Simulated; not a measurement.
# Rh2NiSn2MnIr, r2SCAN: a self-consistent calculation at fixed positions

Program: an electronic-structure code (development build), plane waves with its own PAW datasets. The cell is a stack of two films. It was generated, and needn't be a real material.

## Input

Lengths are in Å, energies in eV and positions fractional. Keys for the starting density, mixing and convergence are left out.

```yaml
crystal:
  lattice:
    - [4.280037, 0.00828, -0.00674]
    - [2.132848, -3.70163, -0.009297]
    - [-0.012166, 0.012353, 7.715512]
  atoms:
    - { symbol: Rh, position: [0.14772, 0.712875, 0.258369] }
    - { symbol: Rh, position: [0.440726, 0.06884, 0.054342] }
    - { symbol: Ni, position: [0.807063, 0.372435, 0.160017] }
    - { symbol: Sn, position: [0.430391, 0.095847, 0.37479] }
    - { symbol: Mn, position: [0.99203, 0.37226, 0.775718] }
    - { symbol: Sn, position: [0.336993, 0.687592, 0.882556] }
    - { symbol: Ir, position: [0.313185, 0.742507, 0.547093] }
kpoints:
  mp_grid: { grid: [5, 5, 3], shift: [0.0, 0.0, 0.0] }
magnetization:
  spin_polarized: false
scf:
  occupations: { method: fermi_dirac }
  lower_state_search: "off"
hamiltonian:
  pseudopotentials: { kind: paw }
  xc: r2scan
basis:
  ecutwfc: 500
```

## Result

- Free energy: -46600.0192 eV per cell, -6657.1456 eV per atom (its zero depends on the PAW datasets)
- Energy extrapolated to zero smearing: -46599.8389 eV per cell
- Valence electrons: 112
- k-points at the start of the run: 38
- Spin: not polarised

Electrons near each atom are the smooth valence density's integral over a sphere (radii in Å: Rh 1.40, Ni 1.38, Sn 1.40, Mn 1.40, Ir 1.40). The spheres may overlap, only waves up to 11 Å⁻¹ are summed, and the values aren't ionic charges.

| Atom | Electrons |
|---|---|
| Rh 1 | 16.67 |
| Rh 2 | 16.62 |
| Ni 3 | 17.70 |
| Sn 4 | 12.85 |
| Mn 5 | 14.27 |
| Sn 6 | 12.73 |
| Ir 7 | 16.26 |

Long-wave Fourier components of the smooth valence density, as its integral over the cell times exp(-iG·r), in electrons:

| h k l | d, Å | Re | Im |
|---|---|---|---|
| 0 0 1 | 7.715 | 11.0 | -17.5 |
| 0 0 2 | 3.858 | -9.32 | -3.84 |
| 1 0 0 | 3.713 | -5.61 | -23.2 |
| 0 1 0 | 3.706 | -6.26 | 3.16 |
| 1 1 0 | 3.700 | 5.41 | -16.0 |
| 1 0 -1 | 3.347 | -5.21 | 5.79 |
| 0 1 -1 | 3.345 | -0.21 | -5.35 |
| 1 0 1 | 3.344 | 5.62 | 15.1 |
| 1 1 -1 | 3.342 | -16.0 | -5.71 |
| 0 1 1 | 3.336 | -7.13 | -20.5 |
| 1 1 1 | 3.331 | 2.97 | -7.26 |
| 0 1 -2 | 2.677 | 26.0 | 2.51 |
| 1 0 -2 | 2.677 | -41.1 | -4.74 |
| 1 1 -2 | 2.676 | 7.99 | 6.96 |

This state isn't known to be the ground state.
